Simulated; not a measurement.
# Cd6Lu2, a composed functional: a self-consistent calculation at fixed positions

Program: an electronic-structure code (development build), plane waves with its own PAW datasets. The cell is strained, with displaced atoms. It was generated, and needn't be a real material.

## Input

Lengths are in Å, energies in eV and positions fractional. Keys for the starting density, mixing and convergence are left out.

```yaml
crystal:
  lattice:
    - [3.700495, 5.451614, 0.007353]
    - [3.660583, -5.424518, -0.010506]
    - [0.002106, -0.008102, -4.950168]
  atoms:
    - { symbol: Cd, position: [0.296664, 0.131677, 0.733248] }
    - { symbol: Cd, position: [0.698566, 0.831371, 0.222379] }
    - { symbol: Cd, position: [0.130935, 0.302414, 0.243175] }
    - { symbol: Cd, position: [0.888955, 0.706212, 0.73037] }
    - { symbol: Lu, position: [0.3943, 0.612323, 0.712732] }
    - { symbol: Lu, position: [0.652446, 0.367327, 0.360254] }
    - { symbol: Cd, position: [0.838469, 0.168224, 0.756585] }
    - { symbol: Cd, position: [0.146922, 0.804365, 0.267708] }
kpoints:
  mp_grid: { grid: [2, 2, 3], shift: [0, 0, 0] }
magnetization:
  spin_polarized: false
scf:
  occupations: { method: fermi_dirac }
hamiltonian:
  pseudopotentials: { kind: paw }
  xc:
    exchange: pbe
    correlation: pbe
    exx: [{ coeff: 0.373, omega: 0.802 }, { coeff: 0.052 }]
basis:
  ecutwfc: 420
```

## Result

The hybrid ran on the mesh above. Its free energy and density were then corrected to a 3×3×4 mesh, by adding the change that a PBE run showed between the two meshes.

- Free energy: -79020.6827 eV per cell, -9877.5853 eV per atom (its zero depends on the PAW datasets)
- Valence electrons: 170
- k-points at the start of the run: 8
- Spin: not polarised

Electrons near each atom are the smooth valence density's integral over a sphere (radii in Å: Cd 1.40, Lu 1.40). The spheres may overlap, only waves up to 11 Å⁻¹ are summed, and the values aren't ionic charges.

| Atom | Electrons |
|---|---|
| Cd 1 | 18.81 |
| Cd 2 | 18.80 |
| Cd 3 | 18.75 |
| Cd 4 | 18.86 |
| Lu 5 | 22.75 |
| Lu 6 | 22.81 |
| Cd 7 | 18.76 |
| Cd 8 | 18.73 |

Long-wave Fourier components of the smooth valence density, as its integral over the cell times exp(-iG·r), in electrons:

| h k l | d, Å | Re | Im |
|---|---|---|---|
| 1 0 0 | 6.117 | 4.90 | 3.68 |
| 0 1 0 | 6.075 | -6.96 | 1.93 |
| 1 -1 0 | 5.438 | 17.7 | -1.85 |
| 0 0 1 | 4.950 | -19.9 | 4.49 |
| 1 0 -1 | 3.850 | 2.33 | 2.68 |
| 1 0 1 | 3.846 | 14.9 | -8.83 |
| 0 1 1 | 3.842 | 12.1 | 7.07 |
| 0 1 -1 | 3.833 | 12.0 | 3.24 |
| 1 1 0 | 3.680 | 12.4 | -0.63 |
| 1 -1 -1 | 3.667 | 9.81 | 10.6 |
| 1 -1 1 | 3.655 | -4.09 | 19.5 |
| 2 -1 0 | 3.262 | -4.25 | -9.61 |
| 1 -2 0 | 3.243 | -4.25 | -9.10 |
| 2 0 0 | 3.058 | -32.3 | -1.24 |

This state isn't known to be the ground state.
